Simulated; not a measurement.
# AlCl4, a composed functional: a self-consistent calculation at fixed positions

Program: an electronic-structure code (development build), plane waves with its own PAW datasets. The system is an isolated atom, molecule or cluster in a periodic box.

## Input

Lengths are in Å, energies in eV and positions fractional. Keys for the starting density, mixing and convergence are left out.

```yaml
crystal:
  lattice:
    - [12.209896, 0.0, 0.0]
    - [0.0, 12.209896, 0.0]
    - [0.0, 0.0, 12.209896]
  atoms:
    - { symbol: Al, position: [0.5, 0.5, 0.5] }
    - { symbol: Cl, position: [0.596379672, 0.596379672, 0.596379672] }
    - { symbol: Cl, position: [0.596379672, 0.403620328, 0.403620328] }
    - { symbol: Cl, position: [0.403620328, 0.596379672, 0.403620328] }
    - { symbol: Cl, position: [0.403620328, 0.403620328, 0.596379672] }
kpoints:
  mp_grid: { grid: [1, 1, 1], shift: [0.0, 0.0, 0.0] }
magnetization:
  spin_polarized: false
scf:
  occupations: { method: methfessel_paxton, width: 0.192 }
  lower_state_search: "off"
hamiltonian:
  pseudopotentials: { kind: paw }
  xc: { exchange: r2scan, correlation: pbe }
total_charge: 1
basis:
  ecutwfc: 500
```

## Result

- Free energy: -4871.1457 eV per cell, -974.2291 eV per atom (its zero depends on the PAW datasets)
- Energy extrapolated to zero smearing: -4871.1098 eV per cell
- Valence electrons: 30
- k-points at the start of the run: 1
- Spin: not polarised

Electrons near each atom are the smooth valence density's integral over a sphere (radii in Å: Al 1.40, Cl 1.28). The spheres may overlap, only waves up to 11 Å⁻¹ are summed, and the values aren't ionic charges.

| Atom | Electrons |
|---|---|
| Al 1 | 3.52 |
| Cl 2 | 6.14 |
| Cl 3 | 6.14 |
| Cl 4 | 6.14 |
| Cl 5 | 6.14 |

Long-wave Fourier components of the smooth valence density, as its integral over the cell times exp(-iG·r), in electrons:

| h k l | d, Å | Re | Im |
|---|---|---|---|
| 0 0 1 | 12.210 | -24.0 | 0.00 |
| 0 1 0 | 12.210 | -24.0 | 0.00 |
| 1 0 0 | 12.210 | -24.0 | 0.00 |
| 0 1 1 | 8.634 | 19.3 | 0.00 |
| 0 1 -1 | 8.634 | 19.3 | 0.00 |
| 1 0 1 | 8.634 | 19.3 | 0.00 |
| 1 0 -1 | 8.634 | 19.3 | 0.00 |
| 1 1 0 | 8.634 | 19.3 | 0.00 |
| 1 -1 0 | 8.634 | 19.3 | 0.00 |
| 1 1 1 | 7.049 | -15.5 | -4.39 |
| 1 1 -1 | 7.049 | -15.5 | 4.39 |
| 1 -1 1 | 7.049 | -15.5 | 4.39 |
| 1 -1 -1 | 7.049 | -15.5 | -4.39 |
| 0 0 2 | 6.105 | 10.1 | 0.00 |

This state isn't known to be the ground state.
